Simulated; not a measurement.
# PrO2, r2SCAN: a self-consistent calculation at fixed positions

Program: an electronic-structure code (development build), plane waves with its own PAW datasets. The cell is a known structure type with other elements put in, at an estimated volume. It was generated, and needn't be a real material.

## Input

Lengths are in Å, energies in eV and positions fractional. Keys for the starting density, mixing and convergence are left out.

```yaml
crystal:
  lattice:
    - [0.0, 2.73996675, 2.73996675]
    - [2.73996675, 0.0, 2.73996675]
    - [2.73996675, 2.73996675, 0.0]
  atoms:
    - { symbol: Pr, position: [0.0, 0.0, 0.0], spin: 1.0 }
    - { symbol: O, position: [0.25, 0.25, 0.25] }
    - { symbol: O, position: [0.75, 0.75, 0.75] }
kpoints:
  mp_grid: { grid: [6, 6, 6], shift: [0.0, 0.0, 0.0] }
magnetization:
  spin_polarized: true
scf:
  occupations: { method: fermi_dirac, width: 0.0142 }
hamiltonian:
  pseudopotentials: { kind: paw }
  xc: r2scan
basis:
  ecutwfc: 500
```

## Result

- Free energy: -8090.7356 eV per cell, -2696.9119 eV per atom (its zero depends on the PAW datasets)
- Energy extrapolated to zero smearing: -8090.7351 eV per cell
- Valence electrons: 25
- k-points at the start of the run: 112 (the crystal's symmetry wasn't imposed)
- Spin: collinear
- Total spin moment of the cell: about 1.0 μB

Electrons near each atom are the smooth valence density's integral over a sphere (radii in Å: Pr 1.40, O 0.95). The spheres may overlap, only waves up to 11 Å⁻¹ are summed, and the values aren't ionic charges. The spin moments are the program's own, from other spheres that don't overlap.

| Atom | Electrons | Spin moment, μB |
|---|---|---|
| Pr 1 | 10.40 | 1.19 |
| O 2 | 5.69 | -0.13 |
| O 3 | 5.69 | -0.13 |

Long-wave Fourier components of the smooth valence density, as its integral over the cell times exp(-iG·r), in electrons:

| h k l | d, Å | Re | Im |
|---|---|---|---|
| 0 0 1 | 3.164 | 5.95 | 0.00 |
| 0 1 0 | 3.164 | 5.95 | 0.00 |
| 1 0 0 | 3.164 | 5.95 | 0.00 |
| 1 1 1 | 3.164 | 5.95 | 0.00 |
| 0 1 1 | 2.740 | -3.75 | 0.00 |
| 1 0 1 | 2.740 | -3.76 | 0.00 |
| 1 1 0 | 2.740 | -3.75 | 0.00 |
| 1 2 1 | 1.937 | 7.83 | 0.00 |
| 2 1 1 | 1.937 | 7.86 | 0.00 |
| 0 1 -1 | 1.937 | 7.86 | 0.00 |
| 1 0 -1 | 1.937 | 7.88 | 0.00 |
| 1 1 2 | 1.937 | 7.86 | 0.00 |
| 1 -1 0 | 1.937 | 7.86 | 0.00 |
| 0 1 2 | 1.652 | 0.99 | 0.00 |

This state isn't known to be the ground state. An open f shell has many self-consistent states, and a run often ends in a higher one.
